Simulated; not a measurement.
# CdHgO2Cu, PBE: a self-consistent calculation at fixed positions

Program: an electronic-structure code (development build), plane waves with its own PAW datasets. The cell is a crystal's, with a point defect. It was generated, and needn't be a real material.

## Input

Lengths are in Å, energies in eV and positions fractional. Keys for the starting density, mixing and convergence are left out.

```yaml
crystal:
  lattice:
    - [3.080542, 1.816764, 0.002263]
    - [3.068774, -1.796538, -0.013559]
    - [0.145105, -0.026485, -6.12644]
  atoms:
    - { symbol: Cd, position: [0.990442, 0.998262, 0.005517] }
    - { symbol: Hg, position: [0.484536, 0.496111, 0.502023] }
    - { symbol: O, position: [0.321766, 0.333866, 0.202852] }
    - { symbol: O, position: [0.64375, 0.677005, 0.791467] }
    - { symbol: Cu, position: [0.682559, 0.901994, 0.308542], spin: 1.0 }
kpoints:
  mp_grid: { grid: [6, 6, 3], shift: [0.0, 0.5, 0.5] }
magnetization:
  spin_polarized: true
scf:
  occupations: { method: fermi_dirac }
hamiltonian:
  pseudopotentials: { kind: paw }
  xc: pbe
basis:
  ecutwfc: 420
```

## Result

- Free energy: -29820.5262 eV per cell, -5964.1052 eV per atom (its zero depends on the PAW datasets)
- Energy extrapolated to zero smearing: -29820.4950 eV per cell
- Valence electrons: 71
- k-points at the start of the run: 54
- Spin: collinear, with every site's spin moment under 0.01 μB

Electrons near each atom are the smooth valence density's integral over a sphere (radii in Å: Cd 1.40, Hg 1.40, O 0.95, Cu 1.40). The spheres may overlap, only waves up to 11 Å⁻¹ are summed, and the values aren't ionic charges.

| Atom | Electrons |
|---|---|
| Cd 1 | 18.74 |
| Hg 2 | 19.02 |
| O 3 | 5.87 |
| O 4 | 5.52 |
| Cu 5 | 20.58 |

Long-wave Fourier components of the smooth valence density, as its integral over the cell times exp(-iG·r), in electrons:

| h k l | d, Å | Re | Im |
|---|---|---|---|
| 0 0 1 | 6.126 | -2.96 | -16.7 |
| 1 0 0 | 3.124 | -9.91 | 12.6 |
| 0 1 0 | 3.106 | 8.74 | 8.55 |
| 1 1 0 | 3.074 | 9.10 | 9.60 |
| 0 0 2 | 3.063 | 7.75 | 8.38 |
| 0 1 1 | 2.793 | 19.6 | -13.7 |
| 1 0 1 | 2.789 | 30.4 | 1.02 |
| 1 0 -1 | 2.777 | 20.0 | -7.01 |
| 1 1 1 | 2.776 | 18.0 | 8.37 |
| 0 1 -1 | 2.748 | 18.5 | 8.43 |
| 1 1 -1 | 2.720 | -9.10 | -14.2 |
| 0 1 2 | 2.204 | -11.2 | 0.84 |
| 1 1 2 | 2.198 | 29.0 | -10.1 |
| 1 0 2 | 2.193 | -2.36 | -12.4 |

This state isn't known to be the ground state.
